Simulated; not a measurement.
# Fe6Ga6Sc, PBE: a self-consistent calculation at fixed positions

Program: an electronic-structure code (development build), plane waves with its own PAW datasets. The cell is strained, with displaced atoms. It was generated, and needn't be a real material.

## Input

Lengths are in Å, energies in eV and positions fractional. Keys for the starting density, mixing and convergence are left out.

```yaml
crystal:
  lattice:
    - [0.017348, 0.091954, 5.137661]
    - [3.889711, -3.948196, 2.504372]
    - [4.178989, 4.248343, -2.475173]
  atoms:
    - { symbol: Fe, position: [0.512207, 0.739356, 0.766637] }
    - { symbol: Fe, position: [0.500084, 0.247883, 0.25996] }
    - { symbol: Ga, position: [0.34852, 0.141155, 0.772378] }
    - { symbol: Ga, position: [0.644674, 0.838266, 0.151067] }
    - { symbol: Ga, position: [0.024291, 0.275007, 0.312848] }
    - { symbol: Ga, position: [0.989076, 0.667653, 0.651096] }
    - { symbol: Sc, position: [0.010333, 0.018704, 0.977885] }
    - { symbol: Ga, position: [0.344199, 0.659777, 0.323955] }
    - { symbol: Ga, position: [0.660444, 0.348641, 0.657552] }
    - { symbol: Fe, position: [0.517988, 0.034331, 0.477058] }
    - { symbol: Fe, position: [0.984874, 0.003008, 0.524159] }
    - { symbol: Fe, position: [0.494586, 0.519671, 0.019423] }
    - { symbol: Fe, position: [0.993188, 0.522865, 0.976301] }
kpoints:
  mp_grid: { grid: [4, 3, 3], shift: [0.0, 0.0, 0.0] }
magnetization:
  spin_polarized: false
scf:
  occupations: { method: fermi_dirac }
  lower_state_search: "off"
hamiltonian:
  pseudopotentials: { kind: paw }
  xc: pbe
basis:
  ecutwfc: 420
```

## Result

- Free energy: -51715.7312 eV per cell, -3978.1332 eV per atom (its zero depends on the PAW datasets)
- Energy extrapolated to zero smearing: -51715.4297 eV per cell
- Valence electrons: 185
- k-points at the start of the run: 19
- Spin: not polarised

Electrons near each atom are the smooth valence density's integral over a sphere (radii in Å: Fe 1.40, Ga 1.40, Sc 1.40). The spheres may overlap, only waves up to 11 Å⁻¹ are summed, and the values aren't ionic charges.

| Atom | Electrons |
|---|---|
| Fe 1 | 16.34 |
| Fe 2 | 16.51 |
| Ga 3 | 12.56 |
| Ga 4 | 12.60 |
| Ga 5 | 12.40 |
| Ga 6 | 12.33 |
| Sc 7 | 9.74 |
| Ga 8 | 12.43 |
| Ga 9 | 12.68 |
| Fe 10 | 16.74 |
| Fe 11 | 16.31 |
| Fe 12 | 16.15 |
| Fe 13 | 16.04 |

Long-wave Fourier components of the smooth valence density, as its integral over the cell times exp(-iG·r), in electrons:

| h k l | d, Å | Re | Im |
|---|---|---|---|
| 0 0 1 | 5.994 | -4.57 | 1.87 |
| 0 1 0 | 5.566 | 1.20 | -0.77 |
| 1 0 0 | 4.435 | -22.2 | 2.46 |
| 1 1 0 | 4.339 | -0.63 | 0.03 |
| 1 0 -1 | 4.320 | 1.45 | -7.71 |
| 1 1 -1 | 4.292 | -16.9 | -7.55 |
| 0 1 -1 | 4.134 | -17.4 | 12.2 |
| 0 1 1 | 4.026 | -43.8 | 10.5 |
| 1 0 1 | 3.105 | -4.78 | 6.37 |
| 1 1 1 | 3.048 | 3.09 | -11.6 |
| 1 1 -2 | 3.000 | 0.97 | 11.4 |
| 0 0 2 | 2.997 | -2.58 | -3.35 |
| 1 0 -2 | 2.988 | 7.80 | 8.73 |
| 1 -1 0 | 2.973 | 2.36 | 0.58 |

This state isn't known to be the ground state.
